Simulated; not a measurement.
# Si2Ca4Ir4, PBE: a self-consistent calculation at fixed positions

Program: an electronic-structure code (development build), plane waves with its own PAW datasets. The cell is disordered. It was generated, and needn't be a real material.

## Input

Lengths are in Å, energies in eV and positions fractional. Keys for the starting density, mixing and convergence are left out.

```yaml
crystal:
  lattice:
    - [5.091757, -1.106915, 0.339245]
    - [-0.150445, 6.492837, -0.083906]
    - [0.24749, 0.19824, 6.884987]
  atoms:
    - { symbol: Si, position: [0.410727, 0.030967, 0.362467] }
    - { symbol: Si, position: [0.960718, 0.298402, 0.346575] }
    - { symbol: Ca, position: [0.31529, 0.758662, 0.058303] }
    - { symbol: Ca, position: [0.801089, 0.615558, 0.835996] }
    - { symbol: Ca, position: [0.900489, 0.174302, 0.970666] }
    - { symbol: Ca, position: [0.77036, 0.659315, 0.327858] }
    - { symbol: Ir, position: [0.244312, 0.563808, 0.555158] }
    - { symbol: Ir, position: [0.415453, 0.334022, 0.121842] }
    - { symbol: Ir, position: [0.980881, 0.002332, 0.583567] }
    - { symbol: Ir, position: [0.462299, 0.069577, 0.724982] }
kpoints:
  mp_grid: { grid: [4, 3, 3], shift: [0.0, 0.0, 0.5] }
magnetization:
  spin_polarized: false
scf:
  occupations: { method: fermi_dirac }
  lower_state_search: "off"
hamiltonian:
  pseudopotentials: { kind: paw }
  xc: pbe
basis:
  ecutwfc: 420
```

## Result

- Free energy: -56278.1927 eV per cell, -5627.8193 eV per atom (its zero depends on the PAW datasets)
- Energy extrapolated to zero smearing: -56278.0477 eV per cell
- Valence electrons: 116
- k-points at the start of the run: 19
- Spin: not polarised

Electrons near each atom are the smooth valence density's integral over a sphere (radii in Å: Si 1.40, Ca 1.40, Ir 1.40). The spheres may overlap, only waves up to 11 Å⁻¹ are summed, and the values aren't ionic charges.

| Atom | Electrons |
|---|---|
| Si 1 | 3.23 |
| Si 2 | 3.25 |
| Ca 3 | 8.59 |
| Ca 4 | 8.55 |
| Ca 5 | 8.60 |
| Ca 6 | 8.61 |
| Ir 7 | 15.64 |
| Ir 8 | 15.84 |
| Ir 9 | 15.83 |
| Ir 10 | 15.68 |

Long-wave Fourier components of the smooth valence density, as its integral over the cell times exp(-iG·r), in electrons:

| h k l | d, Å | Re | Im |
|---|---|---|---|
| 0 0 1 | 6.857 | -5.87 | 10.7 |
| 0 1 0 | 6.308 | 2.68 | -3.54 |
| 1 0 0 | 5.050 | -4.42 | -10.9 |
| 0 1 1 | 4.734 | -6.29 | 6.70 |
| 0 1 -1 | 4.556 | -3.91 | -28.1 |
| 1 -1 0 | 4.498 | 6.50 | -2.13 |
| 1 0 1 | 4.276 | -15.1 | 10.0 |
| 1 0 -1 | 3.884 | -12.4 | 0.16 |
| 1 -1 1 | 3.873 | -2.71 | -18.3 |
| 1 -1 -1 | 3.659 | -3.14 | 3.53 |
| 1 1 0 | 3.551 | 2.81 | 12.0 |
| 0 0 2 | 3.428 | 7.20 | -20.0 |
| 1 1 1 | 3.279 | -0.56 | -11.0 |
| 0 2 0 | 3.154 | 8.48 | -21.6 |

This state isn't known to be the ground state.
